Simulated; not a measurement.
# MgCl2, a composed functional: a self-consistent calculation at fixed positions

Program: an electronic-structure code (development build), plane waves with its own PAW datasets. The cell matches entry 9009129 of the Crystallography Open Database, at 1.034 times its volume per atom.

## Input

Lengths are in Å, energies in eV and positions fractional. Keys for the starting density, mixing and convergence are left out.

```yaml
crystal:
  lattice:
    - [1.81790323, 1.04957118, 5.92790137]
    - [-1.81790323, 1.04957118, 5.92790137]
    - [0.0, -2.09913226, 5.92790137]
  atoms:
    - { symbol: Mg, position: [0.0, 0.0, 0.0] }
    - { symbol: Cl, position: [0.25, 0.25, 0.25] }
    - { symbol: Cl, position: [0.75, 0.75, 0.75] }
kpoints:
  mp_grid: { grid: [6, 6, 6], shift: [0.5, 0.5, 0.5] }
magnetization:
  spin_polarized: false
scf:
  occupations: { method: fermi_dirac }
  lower_state_search: "off"
hamiltonian:
  pseudopotentials: { kind: paw }
  xc: { exchange: { rpbe: 0.24, pbe: 0.76 }, correlation: pbe }
basis:
  ecutwfc: 420
```

## Result

- Free energy: -4090.7561 eV per cell, -1363.5854 eV per atom (its zero depends on the PAW datasets)
- Energy extrapolated to zero smearing: -4090.7561 eV per cell
- Valence electrons: 24
- k-points at the start of the run: 28
- Spin: not polarised

Electrons near each atom are the smooth valence density's integral over a sphere (radii in Å: Mg 1.40, Cl 1.28). The spheres may overlap, only waves up to 11 Å⁻¹ are summed, and the values aren't ionic charges.

| Atom | Electrons |
|---|---|
| Mg 1 | 8.89 |
| Cl 2 | 6.25 |
| Cl 3 | 6.25 |

Long-wave Fourier components of the smooth valence density, as its integral over the cell times exp(-iG·r), in electrons:

| h k l | d, Å | Re | Im |
|---|---|---|---|
| 1 1 1 | 5.928 | 8.73 | 0.00 |
| 0 1 0 | 3.100 | 7.09 | 0.00 |
| 1 0 0 | 3.100 | 7.09 | 0.00 |
| 0 0 1 | 3.100 | 7.09 | 0.00 |
| 0 1 1 | 2.968 | 0.05 | 0.00 |
| 1 0 1 | 2.968 | 0.05 | 0.00 |
| 1 1 0 | 2.968 | 0.05 | 0.00 |
| 2 2 2 | 2.964 | 0.10 | 0.00 |
| 1 2 1 | 2.570 | 12.0 | 0.00 |
| 2 1 1 | 2.570 | 12.0 | 0.00 |
| 1 1 2 | 2.570 | 12.0 | 0.00 |
| 2 2 1 | 2.358 | 6.18 | 0.00 |
| 1 2 2 | 2.358 | 6.18 | 0.00 |
| 2 1 2 | 2.358 | 6.18 | 0.00 |

This state isn't known to be the ground state.
